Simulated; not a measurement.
# Au4Pb2Cl4, PBE: a self-consistent calculation at fixed positions

Program: an electronic-structure code (development build), plane waves with its own PAW datasets. The cell is a known structure type with other elements put in, at an estimated volume. It was generated, and needn't be a real material.

## Input

Lengths are in Å, energies in eV and positions fractional. Keys for the starting density, mixing and convergence are left out.

```yaml
crystal:
  lattice:
    - [3.406519, 0.0, 0.0]
    - [1.703259, -5.984617, 0.0]
    - [0.0, 0.0, -11.808086]
  atoms:
    - { symbol: Au, position: [0.22403, 0.55194, 0.75] }
    - { symbol: Au, position: [0.77597, 0.44806, 0.25] }
    - { symbol: Au, position: [0.0, 0.0, 0.0] }
    - { symbol: Au, position: [0.0, 0.0, 0.5] }
    - { symbol: Pb, position: [0.47665, 0.0467, 0.75] }
    - { symbol: Pb, position: [0.52335, 0.9533, 0.25] }
    - { symbol: Cl, position: [0.20138, 0.59724, 0.95605] }
    - { symbol: Cl, position: [0.79862, 0.40276, 0.45605] }
    - { symbol: Cl, position: [0.79862, 0.40276, 0.04395] }
    - { symbol: Cl, position: [0.20138, 0.59724, 0.54395] }
kpoints:
  mp_grid: { grid: [6, 3, 2], shift: [0.0, 0.5, 0.5] }
magnetization:
  spin_polarized: false
scf:
  occupations: { method: fermi_dirac }
  lower_state_search: "off"
hamiltonian:
  pseudopotentials: { kind: paw }
  xc: pbe
basis:
  ecutwfc: 420
```

## Result

- Free energy: -80722.3357 eV per cell, -8072.2336 eV per atom (its zero depends on the PAW datasets)
- Energy extrapolated to zero smearing: -80722.2474 eV per cell
- Valence electrons: 132
- k-points at the start of the run: 10
- Spin: not polarised

Electrons near each atom are the smooth valence density's integral over a sphere (radii in Å: Au 1.40, Pb 1.40, Cl 1.28). The spheres may overlap, only waves up to 11 Å⁻¹ are summed, and the values aren't ionic charges.

| Atom | Electrons |
|---|---|
| Au 1 | 17.73 |
| Au 2 | 17.73 |
| Au 3 | 17.70 |
| Au 4 | 17.70 |
| Pb 5 | 11.87 |
| Pb 6 | 11.87 |
| Cl 7 | 6.36 |
| Cl 8 | 6.36 |
| Cl 9 | 6.36 |
| Cl 10 | 6.36 |

Long-wave Fourier components of the smooth valence density, as its integral over the cell times exp(-iG·r), in electrons:

| h k l | d, Å | Re | Im |
|---|---|---|---|
| 0 1 0 | 5.985 | 4.86 | 0.00 |
| 0 0 2 | 5.904 | -3.35 | 0.00 |
| 0 1 1 | 5.338 | -7.42 | 0.00 |
| 0 1 -1 | 5.338 | 7.42 | 0.00 |
| 0 1 2 | 4.203 | 24.8 | 0.00 |
| 0 1 -2 | 4.203 | 24.8 | 0.00 |
| 0 1 3 | 3.288 | -3.39 | 0.00 |
| 0 1 -3 | 3.288 | 3.39 | 0.00 |
| 1 0 0 | 3.276 | 17.9 | 0.00 |
| 1 1 0 | 3.276 | 17.9 | 0.00 |
| 1 0 1 | 3.157 | 30.1 | 0.00 |
| 1 0 -1 | 3.157 | -30.1 | 0.00 |
| 1 1 1 | 3.157 | -30.1 | 0.00 |
| 1 1 -1 | 3.157 | 30.1 | 0.00 |

This state isn't known to be the ground state.
